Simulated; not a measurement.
# AgILi2, PBE: a self-consistent calculation at fixed positions

Program: an electronic-structure code (development build), plane waves with its own PAW datasets. The cell is a known structure type with other elements put in, then strained and with its atoms displaced. It was generated, and needn't be a real material.

## Input

Lengths are in Å, energies in eV and positions fractional. Keys for the starting density, mixing and convergence are left out.

```yaml
crystal:
  lattice:
    - [-0.158499, 3.347777, 3.700594]
    - [3.342916, -0.026606, 3.5687]
    - [3.414815, 3.287782, -0.098505]
  atoms:
    - { symbol: Ag, position: [0.758858, 0.7383, 0.73677] }
    - { symbol: I, position: [0.068296, 0.948933, 0.005873] }
    - { symbol: Li, position: [0.269794, 0.20862, 0.296357] }
    - { symbol: Li, position: [0.483664, 0.519672, 0.492552] }
kpoints:
  mp_grid: { grid: [4, 5, 5], shift: [0.0, 0.0, 0.0] }
magnetization:
  spin_polarized: false
scf:
  occupations: { method: tetrahedron }
  lower_state_search: "off"
hamiltonian:
  pseudopotentials: { kind: paw }
  xc: pbe
basis:
  ecutwfc: 420
```

## Result

- Free energy: -15513.1057 eV per cell, -3878.2764 eV per atom (its zero depends on the PAW datasets)
- Valence electrons: 42
- k-points at the start of the run: 51
- Spin: not polarised

Electrons near each atom are the smooth valence density's integral over a sphere (radii in Å: Ag 1.40, I 1.40, Li 1.40). The spheres may overlap, only waves up to 11 Å⁻¹ are summed, and the values aren't ionic charges.

| Atom | Electrons |
|---|---|
| Ag 1 | 18.02 |
| I 2 | 15.07 |
| Li 3 | 2.54 |
| Li 4 | 2.52 |

Long-wave Fourier components of the smooth valence density, as its integral over the cell times exp(-iG·r), in electrons:

| h k l | d, Å | Re | Im |
|---|---|---|---|
| 1 0 0 | 4.151 | 9.89 | 7.60 |
| 0 0 1 | 4.052 | 8.41 | 12.4 |
| 0 1 0 | 3.959 | 9.02 | 17.0 |
| 1 1 1 | 3.914 | 11.8 | -14.5 |
| 1 1 0 | 3.678 | -2.67 | -1.86 |
| 0 1 1 | 3.452 | -2.87 | 0.90 |
| 1 0 1 | 3.330 | -3.59 | -4.26 |
| 1 0 -1 | 2.602 | 22.6 | -4.56 |
| 2 1 1 | 2.479 | 20.9 | -4.31 |
| 0 1 -1 | 2.458 | 21.4 | 3.38 |
| 1 2 1 | 2.440 | 21.7 | 3.28 |
| 1 -1 0 | 2.427 | 19.5 | -7.17 |
| 1 1 2 | 2.367 | 20.9 | -0.15 |
| 2 1 0 | 2.235 | 4.47 | -12.0 |

This state isn't known to be the ground state.
